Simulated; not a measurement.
# Zr2In2Ag4LiRhF6, PBE: a self-consistent calculation at fixed positions

Program: an electronic-structure code (development build), plane waves with its own PAW datasets. The cell is a stack of two films. It was generated, and needn't be a real material.

## Input

Lengths are in Å, energies in eV and positions fractional. Keys for the starting density, mixing and convergence are left out.

```yaml
crystal:
  lattice:
    - [5.025765, -0.065588, -0.05979]
    - [2.45608, 4.314631, 0.021384]
    - [-0.151227, 0.149766, 12.811115]
  atoms:
    - { symbol: Zr, position: [0.63711, 0.383953, 0.042628] }
    - { symbol: Zr, position: [0.947437, 0.718465, 0.34401] }
    - { symbol: In, position: [0.262583, 0.078769, 0.196644] }
    - { symbol: In, position: [0.647444, 0.344711, 0.49698] }
    - { symbol: Ag, position: [0.624444, 0.384371, 0.24757] }
    - { symbol: Ag, position: [0.925953, 0.743447, 0.573141] }
    - { symbol: Ag, position: [0.945357, 0.727775, 0.118051] }
    - { symbol: Ag, position: [0.278802, 0.068315, 0.414642] }
    - { symbol: Li, position: [0.834293, 0.732012, 0.929441] }
    - { symbol: Rh, position: [0.527105, 0.468866, 0.756597] }
    - { symbol: F, position: [0.865778, 0.371163, 0.670754] }
    - { symbol: F, position: [0.215982, 0.794429, 0.663737] }
    - { symbol: F, position: [0.51886, 0.095344, 0.651416] }
    - { symbol: F, position: [0.214317, 0.441725, 0.848672] }
    - { symbol: F, position: [0.82545, 0.114209, 0.823044] }
    - { symbol: F, position: [0.52608, 0.709424, 0.855977] }
kpoints:
  mp_grid: { grid: [4, 4, 2], shift: [0.5, 0.5, 0.0] }
magnetization:
  spin_polarized: false
scf:
  occupations: { method: fermi_dirac }
  lower_state_search: "off"
hamiltonian:
  pseudopotentials: { kind: paw }
  xc: pbe
basis:
  ecutwfc: 420
```

## Result

- Free energy: -61378.6598 eV per cell, -3836.1662 eV per atom (its zero depends on the PAW datasets)
- Energy extrapolated to zero smearing: -61378.5552 eV per cell
- Valence electrons: 188
- k-points at the start of the run: 16
- Spin: not polarised

Electrons near each atom are the smooth valence density's integral over a sphere (radii in Å: Zr 1.40, In 1.40, Ag 1.40, Li 1.40, Rh 1.40, F 0.96). The spheres may overlap, only waves up to 11 Å⁻¹ are summed, and the values aren't ionic charges.

| Atom | Electrons |
|---|---|
| Zr 1 | 9.77 |
| Zr 2 | 9.82 |
| In 3 | 11.43 |
| In 4 | 11.29 |
| Ag 5 | 18.15 |
| Ag 6 | 18.18 |
| Ag 7 | 18.13 |
| Ag 8 | 18.05 |
| Li 9 | 3.23 |
| Rh 10 | 17.14 |
| F 11 | 6.70 |
| F 12 | 6.75 |
| F 13 | 6.63 |
| F 14 | 6.66 |
| F 15 | 6.71 |
| F 16 | 6.82 |

Long-wave Fourier components of the smooth valence density, as its integral over the cell times exp(-iG·r), in electrons:

| h k l | d, Å | Re | Im |
|---|---|---|---|
| 0 0 1 | 12.806 | -18.6 | -4.17 |
| 0 0 2 | 6.403 | -20.2 | -15.2 |
| 1 0 0 | 4.398 | -3.94 | 18.5 |
| 0 1 0 | 4.345 | -17.9 | 1.25 |
| 1 1 0 | 4.302 | 15.9 | 11.8 |
| 0 0 3 | 4.269 | -17.3 | -6.43 |
| 1 0 -1 | 4.201 | 1.33 | 15.3 |
| 0 1 1 | 4.144 | -19.7 | -8.66 |
| 1 0 1 | 4.120 | -7.93 | -3.00 |
| 1 1 -1 | 4.088 | 12.2 | -10.6 |
| 0 1 -1 | 4.087 | -9.32 | 15.2 |
| 1 1 1 | 4.067 | 0.75 | 15.8 |
| 1 0 -2 | 3.681 | 2.13 | 20.7 |
| 0 1 2 | 3.635 | 27.7 | 15.7 |

This state isn't known to be the ground state.
